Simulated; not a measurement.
# NCH5, PBE: a self-consistent calculation at fixed positions

Program: an electronic-structure code (development build), plane waves with its own PAW datasets. The system is an isolated atom, molecule or cluster in a periodic box.

## Input

Lengths are in Å, energies in eV and positions fractional. Keys for the starting density, mixing and convergence are left out.

```yaml
crystal:
  lattice:
    - [14.275133, 0.0, 0.0]
    - [0.0, 13.644983, 0.0]
    - [0.0, 0.0, 13.774407]
  atoms:
    - { symbol: "N", position: [0.482694736, 0.437396927, 0.497656488] }
    - { symbol: C, position: [0.523204305, 0.532038102, 0.475449616] }
    - { symbol: H, position: [0.410258286, 0.44612321, 0.484376057] }
    - { symbol: H, position: [0.493179614, 0.429204772, 0.574828052] }
    - { symbol: H, position: [0.589741714, 0.52192174, 0.444184577] }
    - { symbol: H, position: [0.530733653, 0.570766214, 0.541073389] }
    - { symbol: H, position: [0.479867577, 0.570795228, 0.425171948] }
kpoints:
  mp_grid: { grid: [1, 1, 1], shift: [0.0, 0.0, 0.0] }
magnetization:
  spin_polarized: false
scf:
  occupations: { method: fermi_dirac }
  lower_state_search: "off"
hamiltonian:
  pseudopotentials: { kind: paw }
  xc: pbe
basis:
  ecutwfc: 420
```

## Result

- Free energy: -715.0772 eV per cell, -102.1539 eV per atom (its zero depends on the PAW datasets)
- Energy extrapolated to zero smearing: -715.0772 eV per cell
- Valence electrons: 14
- k-points at the start of the run: 1
- Spin: not polarised

Electrons near each atom are the smooth valence density's integral over a sphere (radii in Å: N 1.02, C 1.06, H 0.66). The spheres may overlap, only waves up to 11 Å⁻¹ are summed, and the values aren't ionic charges.

| Atom | Electrons |
|---|---|
| N 1 | 5.38 |
| C 2 | 4.85 |
| H 3 | 0.90 |
| H 4 | 0.87 |
| H 5 | 0.94 |
| H 6 | 0.94 |
| H 7 | 0.91 |

Long-wave Fourier components of the smooth valence density, as its integral over the cell times exp(-iG·r), in electrons:

| h k l | d, Å | Re | Im |
|---|---|---|---|
| 1 0 0 | 14.275 | -13.3 | 0.11 |
| 0 0 1 | 13.774 | -13.4 | -0.92 |
| 0 1 0 | 13.645 | -12.8 | -0.96 |
| 1 0 1 | 9.912 | 12.9 | 0.76 |
| 1 0 -1 | 9.912 | 12.6 | -0.92 |
| 1 1 0 | 9.864 | 11.6 | 0.78 |
| 1 -1 0 | 9.864 | 12.8 | -1.07 |
| 0 1 1 | 9.694 | 12.6 | 1.85 |
| 0 1 -1 | 9.694 | 11.9 | 0.09 |
| 1 1 1 | 8.020 | -11.6 | -1.61 |
| 1 1 -1 | 8.020 | -10.7 | -0.02 |
| 1 -1 1 | 8.020 | -12.1 | 0.24 |
| 1 -1 -1 | 8.020 | -12.4 | 1.87 |
| 2 0 0 | 7.138 | 11.6 | -0.15 |

This state isn't known to be the ground state.
